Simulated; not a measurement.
# Ge8Ba6, a composed functional: a self-consistent calculation at fixed positions

Program: an electronic-structure code (development build), plane waves with its own PAW datasets. The cell is a known structure type with other elements put in, at an estimated volume. It was generated, and needn't be a real material.

## Input

Lengths are in Å, energies in eV and positions fractional. Keys for the starting density, mixing and convergence are left out.

```yaml
crystal:
  lattice:
    - [-7.365997, 0.0, 3.050359]
    - [0.0, 0.0, 6.100718]
    - [0.0, 9.044935, 3.050359]
  atoms:
    - { symbol: Ge, position: [0.3066, 0.4442, 0.8478] }
    - { symbol: Ge, position: [0.6934, 0.5986, 0.1522] }
    - { symbol: Ge, position: [0.1934, 0.0008, 0.3478] }
    - { symbol: Ge, position: [0.8066, 0.542, 0.6522] }
    - { symbol: Ge, position: [0.8436, 0.8223, 0.0048] }
    - { symbol: Ge, position: [0.1564, 0.6707, 0.9952] }
    - { symbol: Ge, position: [0.6564, 0.9159, 0.5048] }
    - { symbol: Ge, position: [0.3436, 0.0771, 0.4952] }
    - { symbol: Ba, position: [0.50936, 0.16984, 0.16252] }
    - { symbol: Ba, position: [0.49064, 0.84172, 0.83748] }
    - { symbol: Ba, position: [0.99064, 0.9292, 0.66252] }
    - { symbol: Ba, position: [0.00936, 0.58236, 0.33748] }
    - { symbol: Ba, position: [0.0, 0.25, 0.0] }
    - { symbol: Ba, position: [0.5, 0.5, 0.5] }
kpoints:
  mp_grid: { grid: [3, 4, 2], shift: [0.5, 0.0, 0.5] }
magnetization:
  spin_polarized: false
scf:
  occupations: { method: fermi_dirac, width: 0.0462 }
  lower_state_search: "off"
hamiltonian:
  pseudopotentials: { kind: paw }
  xc: { exchange: r2scan, correlation: pbe }
basis:
  ecutwfc: 500
```

## Result

- Free energy: -70206.1583 eV per cell, -5014.7256 eV per atom (its zero depends on the PAW datasets)
- Energy extrapolated to zero smearing: -70206.1219 eV per cell
- Valence electrons: 172
- k-points at the start of the run: 12
- Spin: not polarised

Electrons near each atom are the smooth valence density's integral over a sphere (radii in Å: Ge 1.40, Ba 1.40). The spheres may overlap, only waves up to 11 Å⁻¹ are summed, and the values aren't ionic charges.

| Atom | Electrons |
|---|---|
| Ge 1 | 13.16 |
| Ge 2 | 13.16 |
| Ge 3 | 13.16 |
| Ge 4 | 13.16 |
| Ge 5 | 13.35 |
| Ge 6 | 13.35 |
| Ge 7 | 13.35 |
| Ge 8 | 13.35 |
| Ba 9 | 7.45 |
| Ba 10 | 7.45 |
| Ba 11 | 7.45 |
| Ba 12 | 7.45 |
| Ba 13 | 7.44 |
| Ba 14 | 7.44 |

Long-wave Fourier components of the smooth valence density, as its integral over the cell times exp(-iG·r), in electrons:

| h k l | d, Å | Re | Im |
|---|---|---|---|
| 1 0 1 | 5.712 | 17.0 | 0.00 |
| 1 0 -1 | 5.712 | 17.0 | 0.00 |
| 0 1 0 | 5.381 | 0.14 | 27.7 |
| 0 1 1 | 5.381 | -27.7 | 0.15 |
| 1 1 0 | 5.381 | -27.7 | 0.14 |
| 1 1 1 | 5.381 | 0.15 | 27.7 |
| 0 0 2 | 4.522 | 32.0 | 0.00 |
| 0 1 2 | 4.118 | 23.0 | 22.1 |
| 0 1 -1 | 4.118 | -22.1 | 23.0 |
| 1 1 2 | 4.118 | -22.1 | 23.0 |
| 1 1 -1 | 4.118 | 23.0 | 22.1 |
| 1 0 2 | 3.854 | 42.2 | 0.00 |
| 1 0 -2 | 3.854 | -42.2 | 0.00 |
| 1 -1 0 | 3.743 | 16.6 | -20.5 |

This state isn't known to be the ground state.
